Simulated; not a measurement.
# Si4Ce2Ag4, PBE: a self-consistent calculation at fixed positions

Program: an electronic-structure code (development build), plane waves with its own PAW datasets. The cell matches entry 1509775 of the Crystallography Open Database, at 0.993 times its volume per atom.

## Input

Lengths are in Å, energies in eV and positions fractional. Keys for the starting density, mixing and convergence are left out.

```yaml
crystal:
  lattice:
    - [0.0, 0.0, 10.61507919]
    - [-4.23705276, 4.23705276, 0.0]
    - [2.11852638, 2.11852638, -5.30753959]
  symmetry: { detect: false, time_reversal: true }
  atoms:
    - { symbol: Si, position: [0.378, 0.0, 0.0] }
    - { symbol: Si, position: [0.878, 0.5, 0.0] }
    - { symbol: Si, position: [0.122, 0.5, 0.0] }
    - { symbol: Si, position: [0.622, 0.0, 0.0] }
    - { symbol: Ce, position: [0.0, 0.0, 0.0], spin: 1.0 }
    - { symbol: Ce, position: [0.5, 0.5, 0.0], spin: 1.0 }
    - { symbol: Ag, position: [0.0, 0.75, 0.5] }
    - { symbol: Ag, position: [0.5, 0.25, 0.5] }
    - { symbol: Ag, position: [0.0, 0.25, 0.5] }
    - { symbol: Ag, position: [0.5, 0.75, 0.5] }
kpoints:
  mp_grid: { grid: [4, 3, 6], shift: [0.5, 0.0, 0.0] }
magnetization:
  spin_polarized: true
scf:
  occupations: { method: gaussian, width: 0.0136 }
  lower_state_search: "off"
hamiltonian:
  pseudopotentials: { kind: paw }
  xc: pbe
basis:
  ecutwfc: 420
```

## Result

- Free energy: -46060.0806 eV per cell, -4606.0081 eV per atom (its zero depends on the PAW datasets)
- Energy extrapolated to zero smearing: -46060.0801 eV per cell
- Valence electrons: 116
- k-points at the start of the run: 36
- Spin: collinear
- Total spin moment of the cell: about 1.4 μB

Electrons near each atom are the smooth valence density's integral over a sphere (radii in Å: Si 1.40, Ce 1.40, Ag 1.40). The spheres may overlap, only waves up to 11 Å⁻¹ are summed, and the values aren't ionic charges. The spin moments are the program's own, from other spheres that don't overlap.

| Atom | Electrons | Spin moment, μB |
|---|---|---|
| Si 1 | 3.47 | -0.01 |
| Si 2 | 3.47 | -0.01 |
| Si 3 | 3.47 | -0.01 |
| Si 4 | 3.47 | -0.01 |
| Ce 5 | 9.28 | 0.73 |
| Ce 6 | 9.28 | 0.73 |
| Ag 7 | 18.36 | 0.00 |
| Ag 8 | 18.36 | 0.00 |
| Ag 9 | 18.36 | 0.00 |
| Ag 10 | 18.36 | 0.00 |

Long-wave Fourier components of the smooth valence density, as its integral over the cell times exp(-iG·r), in electrons:

| h k l | d, Å | Re | Im |
|---|---|---|---|
| 2 0 -1 | 5.308 | -48.3 | 0.00 |
| 1 1 0 | 3.935 | 7.62 | 0.00 |
| 1 -1 0 | 3.935 | 7.62 | 0.00 |
| 1 1 -1 | 3.935 | 7.63 | 0.00 |
| 1 -1 -1 | 3.935 | 7.63 | 0.00 |
| 0 0 1 | 2.996 | -37.2 | 0.00 |
| 0 2 0 | 2.996 | -37.2 | 0.00 |
| 3 1 -1 | 2.716 | 9.58 | 0.00 |
| 3 -1 -1 | 2.716 | 9.58 | 0.00 |
| 3 1 -2 | 2.716 | 9.59 | 0.00 |
| 3 -1 -2 | 2.716 | 9.59 | 0.00 |
| 4 0 -2 | 2.654 | 49.8 | 0.00 |
| 2 0 0 | 2.609 | 51.9 | 0.00 |
| 2 2 -1 | 2.609 | 51.9 | 0.00 |

This state isn't known to be the ground state. An open f shell has many self-consistent states, and a run often ends in a higher one.
